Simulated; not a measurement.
# Co4Nb4O16, a composed functional: a self-consistent calculation at fixed positions

Program: an electronic-structure code (development build), plane waves with its own PAW datasets. The cell is disordered. It was generated, and needn't be a real material.

## Input

Lengths are in Å, energies in eV and positions fractional. Keys for the starting density, mixing and convergence are left out.

```yaml
crystal:
  lattice:
    - [6.829173, 0.541974, 1.693813]
    - [1.435623, 6.162228, -0.579831]
    - [0.319801, 1.457298, 6.657241]
  atoms:
    - { symbol: Co, position: [0.63564, 0.578813, 0.564465] }
    - { symbol: Co, position: [0.087669, 0.760498, 0.068605] }
    - { symbol: Co, position: [0.430641, 0.296578, 0.200723] }
    - { symbol: Co, position: [0.810887, 0.188978, 0.963944] }
    - { symbol: Nb, position: [0.957352, 0.57246, 0.781115] }
    - { symbol: Nb, position: [0.478493, 0.732778, 0.212165] }
    - { symbol: Nb, position: [0.729732, 0.981772, 0.372371] }
    - { symbol: Nb, position: [0.250585, 0.102386, 0.808845] }
    - { symbol: O, position: [0.218356, 0.754016, 0.55069] }
    - { symbol: O, position: [0.139757, 0.302191, 0.509573] }
    - { symbol: O, position: [0.097058, 0.906704, 0.358171] }
    - { symbol: O, position: [0.231397, 0.088471, 0.178885] }
    - { symbol: O, position: [0.370132, 0.498847, 0.814028] }
    - { symbol: O, position: [0.315338, 0.46493, 0.506557] }
    - { symbol: O, position: [0.919673, 0.481188, 0.153798] }
    - { symbol: O, position: [0.042851, 0.018383, 0.605855] }
    - { symbol: O, position: [0.324406, 0.046013, 0.437587] }
    - { symbol: O, position: [0.528741, 0.233884, 0.86698] }
    - { symbol: O, position: [0.456572, 0.727053, 0.85908] }
    - { symbol: O, position: [0.699912, 0.378796, 0.297559] }
    - { symbol: O, position: [0.055315, 0.515133, 0.330534] }
    - { symbol: O, position: [0.519757, 0.282494, 0.600247] }
    - { symbol: O, position: [0.875731, 0.289485, 0.616661] }
    - { symbol: O, position: [0.979739, 0.237468, 0.319122] }
kpoints:
  mp_grid: { grid: [3, 3, 3], shift: [0.5, 0.5, 0.0] }
magnetization:
  spin_polarized: false
scf:
  occupations: { method: fermi_dirac }
  lower_state_search: "off"
hamiltonian:
  pseudopotentials: { kind: paw }
  xc:
    exchange: { pbe: { weight: 1.0, kappa: 1.0, mu: 0.2599 } }
    correlation: pbe
basis:
  ecutwfc: 420
```

## Result

- Free energy: -47979.0633 eV per cell, -1999.1276 eV per atom (its zero depends on the PAW datasets)
- Energy extrapolated to zero smearing: -47978.6170 eV per cell
- Valence electrons: 216
- k-points at the start of the run: 14
- Spin: not polarised

Electrons near each atom are the smooth valence density's integral over a sphere (radii in Å: Co 1.39, Nb 1.40, O 0.95). The spheres may overlap, only waves up to 11 Å⁻¹ are summed, and the values aren't ionic charges.

| Atom | Electrons |
|---|---|
| Co 1 | 16.29 |
| Co 2 | 16.21 |
| Co 3 | 16.26 |
| Co 4 | 16.18 |
| Nb 5 | 10.80 |
| Nb 6 | 10.81 |
| Nb 7 | 10.82 |
| Nb 8 | 10.80 |
| O 9 | 5.44 |
| O 10 | 5.43 |
| O 11 | 5.43 |
| O 12 | 5.46 |
| O 13 | 5.37 |
| O 14 | 5.43 |
| O 15 | 5.38 |
| O 16 | 5.42 |
| O 17 | 5.48 |
| O 18 | 5.42 |
| O 19 | 5.44 |
| O 20 | 5.45 |
| O 21 | 5.39 |
| O 22 | 5.46 |
| O 23 | 5.43 |
| O 24 | 5.35 |

Long-wave Fourier components of the smooth valence density, as its integral over the cell times exp(-iG·r), in electrons:

| h k l | d, Å | Re | Im |
|---|---|---|---|
| 1 0 0 | 6.533 | 1.14 | -10.3 |
| 0 0 1 | 6.508 | -8.71 | -14.4 |
| 0 1 0 | 6.107 | -12.6 | -19.5 |
| 1 0 1 | 5.409 | 4.69 | 0.66 |
| 1 1 0 | 5.136 | 22.2 | -3.92 |
| 1 1 1 | 4.663 | 20.4 | 20.1 |
| 0 1 1 | 4.575 | 8.97 | -8.39 |
| 0 1 -1 | 4.341 | 8.20 | 7.48 |
| 1 0 -1 | 4.086 | 11.5 | -1.86 |
| 1 -1 0 | 3.998 | -0.55 | -19.3 |
| 1 -1 1 | 3.628 | -25.3 | -4.63 |
| 1 1 -1 | 3.603 | -2.23 | 14.6 |
| 2 1 1 | 3.314 | -2.67 | 4.30 |
| 2 0 1 | 3.304 | 6.38 | 14.9 |

This state isn't known to be the ground state.
